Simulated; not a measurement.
# Ti2O8Mn4, PBE +U: a self-consistent calculation at fixed positions

Program: an electronic-structure code (development build), plane waves with its own PAW datasets. The cell is a known structure type with other elements put in, at an estimated volume. It was generated, and needn't be a real material.

## Input

Lengths are in Å, energies in eV and positions fractional. Keys for the starting density, mixing and convergence are left out.

```yaml
crystal:
  lattice:
    - [0.0, 6.00388042, 0.0]
    - [6.00388042, 0.0, 0.0]
    - [3.00194072, 3.00194072, -4.4299469]
  atoms:
    - { symbol: Ti, position: [0.0, 0.0, 0.0] }
    - { symbol: Ti, position: [0.75, 0.25, 0.5] }
    - { symbol: O, position: [0.631, 0.392, 0.216] }
    - { symbol: O, position: [0.142, 0.403, 0.716] }
    - { symbol: O, position: [0.153, 0.392, 0.216] }
    - { symbol: O, position: [0.142, 0.881, 0.716] }
    - { symbol: O, position: [0.119, 0.858, 0.284] }
    - { symbol: O, position: [0.608, 0.369, 0.784] }
    - { symbol: O, position: [0.597, 0.858, 0.284] }
    - { symbol: O, position: [0.608, 0.847, 0.784] }
    - { symbol: Mn, position: [0.875, 0.625, 0.75] }
    - { symbol: Mn, position: [0.375, 0.625, 0.25] }
    - { symbol: Mn, position: [0.375, 0.625, 0.75] }
    - { symbol: Mn, position: [0.375, 0.125, 0.25] }
kpoints:
  mp_grid: { grid: [4, 4, 4], shift: [0.0, 0.0, 0.5] }
magnetization:
  spin_polarized: true
scf:
  occupations: { method: fermi_dirac }
hamiltonian:
  pseudopotentials: { kind: paw }
  xc: pbe
  hubbard:
    projectors: all-electron-ortho-atomic
    sites:
      - { species: Mn, l: d, u_eff: 4.81 }
      - { species: Ti, l: d, u_eff: 6.26 }
basis:
  ecutwfc: 420
```

## Result

- Free energy: -25126.8733 eV per cell, -1794.7767 eV per atom (its zero depends on the PAW datasets)
- Energy extrapolated to zero smearing: -25126.7761 eV per cell
- Valence electrons: 132
- k-points at the start of the run: 32 (the crystal's symmetry wasn't imposed)
- Spin: collinear
- Total spin moment of the cell: about 20.0 μB

Electrons near each atom are the smooth valence density's integral over a sphere (radii in Å: Ti 1.40, O 0.95, Mn 1.40). The spheres may overlap, only waves up to 11 Å⁻¹ are summed, and the values aren't ionic charges. The spin moments are the program's own, from other spheres that don't overlap.

| Atom | Electrons | Spin moment, μB |
|---|---|---|
| Ti 1 | 11.10 | 0.81 |
| Ti 2 | 11.10 | 0.81 |
| O 3 | 5.75 | -0.06 |
| O 4 | 5.75 | -0.06 |
| O 5 | 5.75 | -0.06 |
| O 6 | 5.75 | -0.06 |
| O 7 | 5.75 | -0.06 |
| O 8 | 5.75 | -0.06 |
| O 9 | 5.75 | -0.06 |
| O 10 | 5.75 | -0.06 |
| Mn 11 | 14.60 | 3.94 |
| Mn 12 | 14.60 | 3.94 |
| Mn 13 | 14.60 | 3.94 |
| Mn 14 | 14.60 | 3.94 |

Long-wave Fourier components of the smooth valence density, as its integral over the cell times exp(-iG·r), in electrons:

| h k l | d, Å | Re | Im |
|---|---|---|---|
| 0 1 1 | 4.970 | -11.2 | -11.2 |
| 1 0 1 | 4.970 | -11.2 | 11.2 |
| 0 1 0 | 4.970 | -11.2 | 11.2 |
| 1 0 0 | 4.970 | -11.2 | -11.2 |
| 1 1 2 | 3.065 | 15.1 | 0.00 |
| 1 -1 1 | 3.065 | 15.1 | 0.00 |
| 1 -1 -1 | 3.065 | 15.1 | 0.00 |
| 1 1 0 | 3.065 | 15.1 | 0.00 |
| 0 2 1 | 3.002 | 14.4 | 0.00 |
| 2 0 1 | 3.002 | 14.4 | 0.00 |
| 0 1 2 | 2.650 | 17.2 | -17.2 |
| 1 0 2 | 2.650 | 17.2 | 17.2 |
| 0 1 -1 | 2.650 | 17.2 | 17.2 |
| 1 0 -1 | 2.650 | 17.2 | -17.2 |

This state isn't known to be the ground state.
